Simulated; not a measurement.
# K2Se2Ru2, PBE: a self-consistent calculation at fixed positions

Program: an electronic-structure code (development build), plane waves with its own PAW datasets. The cell is a known structure type with other elements put in, at an estimated volume. It was generated, and needn't be a real material.

## Input

Lengths are in Å, energies in eV and positions fractional. Keys for the starting density, mixing and convergence are left out.

```yaml
crystal:
  lattice:
    - [3.225218, 4.026159, 0.0]
    - [3.225218, -4.026159, 0.0]
    - [0.0, 0.0, -6.626997]
  atoms:
    - { symbol: K, position: [0.3655, 0.6345, 0.75] }
    - { symbol: K, position: [0.6345, 0.3655, 0.25] }
    - { symbol: Se, position: [0.7847, 0.2153, 0.75] }
    - { symbol: Se, position: [0.2153, 0.7847, 0.25] }
    - { symbol: Ru, position: [0.0, 0.0, 0.0] }
    - { symbol: Ru, position: [0.0, 0.0, 0.5] }
kpoints:
  mp_grid: { grid: [4, 4, 3], shift: [0.0, 0.0, 0.5] }
magnetization:
  spin_polarized: false
scf:
  occupations: { method: fermi_dirac }
  lower_state_search: "off"
hamiltonian:
  pseudopotentials: { kind: paw }
  xc: pbe
basis:
  ecutwfc: 420
```

## Result

- Free energy: -25769.4189 eV per cell, -4294.9031 eV per atom (its zero depends on the PAW datasets)
- Energy extrapolated to zero smearing: -25769.2565 eV per cell
- Valence electrons: 82
- k-points at the start of the run: 14
- Spin: not polarised

Electrons near each atom are the smooth valence density's integral over a sphere (radii in Å: K 1.40, Se 1.40, Ru 1.40). The spheres may overlap, only waves up to 11 Å⁻¹ are summed, and the values aren't ionic charges.

| Atom | Electrons |
|---|---|
| K 1 | 7.84 |
| K 2 | 7.84 |
| Se 3 | 15.13 |
| Se 4 | 15.13 |
| Ru 5 | 14.90 |
| Ru 6 | 14.90 |

Long-wave Fourier components of the smooth valence density, as its integral over the cell times exp(-iG·r), in electrons:

| h k l | d, Å | Re | Im |
|---|---|---|---|
| 0 1 0 | 5.034 | 23.1 | 0.00 |
| 1 0 0 | 5.034 | 23.1 | 0.00 |
| 1 -1 0 | 4.026 | -0.76 | 0.00 |
| 0 1 1 | 4.009 | 15.4 | 0.00 |
| 0 1 -1 | 4.009 | -15.4 | 0.00 |
| 1 0 1 | 4.009 | -15.4 | 0.00 |
| 1 0 -1 | 4.009 | 15.4 | 0.00 |
| 1 -1 1 | 3.441 | -21.0 | 0.00 |
| 1 -1 -1 | 3.441 | 21.0 | 0.00 |
| 0 0 2 | 3.313 | -13.1 | 0.00 |
| 1 1 0 | 3.225 | 53.8 | 0.00 |
| 0 1 2 | 2.768 | 19.7 | 0.00 |
| 0 1 -2 | 2.768 | 19.7 | 0.00 |
| 1 0 2 | 2.768 | 19.7 | 0.00 |

This state isn't known to be the ground state.
